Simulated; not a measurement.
# K4P6, a composed functional: a self-consistent calculation at fixed positions

Program: an electronic-structure code (development build), plane waves with its own PAW datasets. The cell is a known structure type with other elements put in, at an estimated volume. It was generated, and needn't be a real material.

## Input

Lengths are in Å, energies in eV and positions fractional. Keys for the starting density, mixing and convergence are left out.

```yaml
crystal:
  lattice:
    - [-4.853938, 0.0, 4.59401]
    - [4.853938, 0.0, 4.59401]
    - [0.0, 7.300864, 4.59401]
  atoms:
    - { symbol: K, position: [0.75, 0.25, 0.5] }
    - { symbol: K, position: [0.25, 0.75, 0.5] }
    - { symbol: P, position: [0.1246, 0.1246, 0.1424] }
    - { symbol: P, position: [0.267, 0.267, 0.8576] }
    - { symbol: P, position: [0.8754, 0.8754, 0.8576] }
    - { symbol: P, position: [0.733, 0.733, 0.1424] }
    - { symbol: P, position: [0.8565, 0.8565, 0.287] }
    - { symbol: P, position: [0.1435, 0.1435, 0.713] }
    - { symbol: K, position: [0.71227, 0.28773, 0.0] }
    - { symbol: K, position: [0.28773, 0.71227, 0.0] }
kpoints:
  mp_grid: { grid: [2, 2, 2], shift: [0, 0, 0] }
magnetization:
  spin_polarized: false
scf:
  occupations: { method: fermi_dirac }
hamiltonian:
  pseudopotentials: { kind: paw }
  xc:
    exchange: pbe
    correlation: pbe
    exx: { coeff: 0.335, omega: 0.168 }
total_charge: 1
basis:
  ecutwfc: 420
```

## Result

The hybrid ran on the mesh above. Its free energy and density were then corrected to a 3×3×3 mesh, by adding the change that a PBE run showed between the two meshes.

- Free energy: -10701.5166 eV per cell, -1070.1517 eV per atom (its zero depends on the PAW datasets)
- Valence electrons: 65
- k-points at the start of the run: 5
- Spin: not polarised

Electrons near each atom are the smooth valence density's integral over a sphere (radii in Å: K 1.40, P 1.39). The spheres may overlap, only waves up to 11 Å⁻¹ are summed, and the values aren't ionic charges.

| Atom | Electrons |
|---|---|
| K 1 | 7.78 |
| K 2 | 7.78 |
| P 3 | 4.81 |
| P 4 | 4.81 |
| P 5 | 4.81 |
| P 6 | 4.81 |
| P 7 | 4.82 |
| P 8 | 4.82 |
| K 9 | 7.80 |
| K 10 | 7.80 |

Long-wave Fourier components of the smooth valence density, as its integral over the cell times exp(-iG·r), in electrons:

| h k l | d, Å | Re | Im |
|---|---|---|---|
| 0 0 1 | 7.301 | 8.69 | 0.00 |
| 0 1 0 | 6.069 | 6.14 | 0.00 |
| 0 1 1 | 6.069 | 6.14 | 0.00 |
| 1 0 0 | 6.069 | 6.14 | 0.00 |
| 1 0 1 | 6.069 | 6.14 | 0.00 |
| 1 -1 0 | 4.854 | -5.35 | 0.00 |
| 1 1 1 | 4.594 | -3.74 | 0.00 |
| 1 -1 1 | 4.042 | 6.98 | 0.00 |
| 1 -1 -1 | 4.042 | 6.98 | 0.00 |
| 0 1 2 | 3.932 | -7.08 | 0.00 |
| 0 1 -1 | 3.932 | -7.08 | 0.00 |
| 1 0 2 | 3.932 | -7.08 | 0.00 |
| 1 0 -1 | 3.932 | -7.08 | 0.00 |
| 1 1 0 | 3.888 | 17.5 | 0.00 |

This state isn't known to be the ground state.
